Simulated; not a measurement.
# NH3, HSE06: a self-consistent calculation at fixed positions

Program: an electronic-structure code (development build), plane waves with its own PAW datasets. The system is an isolated atom, molecule or cluster in a periodic box.

## Input

Lengths are in Å, energies in eV and positions fractional. Keys for the starting density, mixing and convergence are left out.

```yaml
crystal:
  lattice:
    - [11.205325, 0.0, 0.0]
    - [0.0, 11.373685, 0.0]
    - [0.0, 0.0, 10.467389]
  atoms:
    - { symbol: "N", position: [0.532378681, 0.487253607, 0.473343604], spin: 1.0 }
    - { symbol: H, position: [0.55077593, 0.429550822, 0.54830955] }
    - { symbol: H, position: [0.44922407, 0.477418756, 0.45169045] }
    - { symbol: H, position: [0.543369865, 0.570449178, 0.513566489] }
kpoints:
  mp_grid: { grid: [1, 1, 1], shift: [0, 0, 0] }
magnetization:
  spin_polarized: true
scf:
  occupations: { method: fermi_dirac }
hamiltonian:
  pseudopotentials: { kind: paw }
  xc: hse06
basis:
  ecutwfc: 420
total_charge: 1
```

## Result

- Free energy: -423.6311 eV per cell, -105.9078 eV per atom (its zero depends on the PAW datasets)
- Valence electrons: 7
- k-points at the start of the run: 1
- Spin: collinear
- Total spin moment of the cell: about 1.0 μB

Electrons near each atom are the smooth valence density's integral over a sphere (radii in Å: N 1.02, H 0.66). The spheres may overlap, only waves up to 11 Å⁻¹ are summed, and the values aren't ionic charges. The spin moments are the program's own, from other spheres that don't overlap.

| Atom | Electrons | Spin moment, μB |
|---|---|---|
| N 1 | 5.16 | 0.23 |
| H 2 | 0.87 | 0.00 |
| H 3 | 1.03 | 0.00 |
| H 4 | 0.87 | 0.00 |

Long-wave Fourier components of the smooth valence density, as its integral over the cell times exp(-iG·r), in electrons:

| h k l | d, Å | Re | Im |
|---|---|---|---|
| 0 1 0 | 11.374 | -6.68 | -0.48 |
| 1 0 0 | 11.205 | -6.63 | 1.14 |
| 0 0 1 | 10.467 | -6.67 | -0.73 |
| 1 1 0 | 7.982 | 6.38 | -0.62 |
| 1 -1 0 | 7.982 | 6.27 | -1.53 |
| 0 1 1 | 7.702 | 6.34 | 1.17 |
| 0 1 -1 | 7.702 | 6.39 | -0.28 |
| 1 0 1 | 7.649 | 6.33 | -0.39 |
| 1 0 -1 | 7.649 | 6.31 | -1.79 |
| 1 1 1 | 6.347 | -6.08 | -0.07 |
| 1 1 -1 | 6.347 | -6.09 | 1.29 |
| 1 -1 1 | 6.347 | -6.02 | 0.75 |
| 1 -1 -1 | 6.347 | -5.93 | 2.16 |
| 0 2 0 | 5.687 | 5.79 | 0.87 |

This state isn't known to be the ground state.
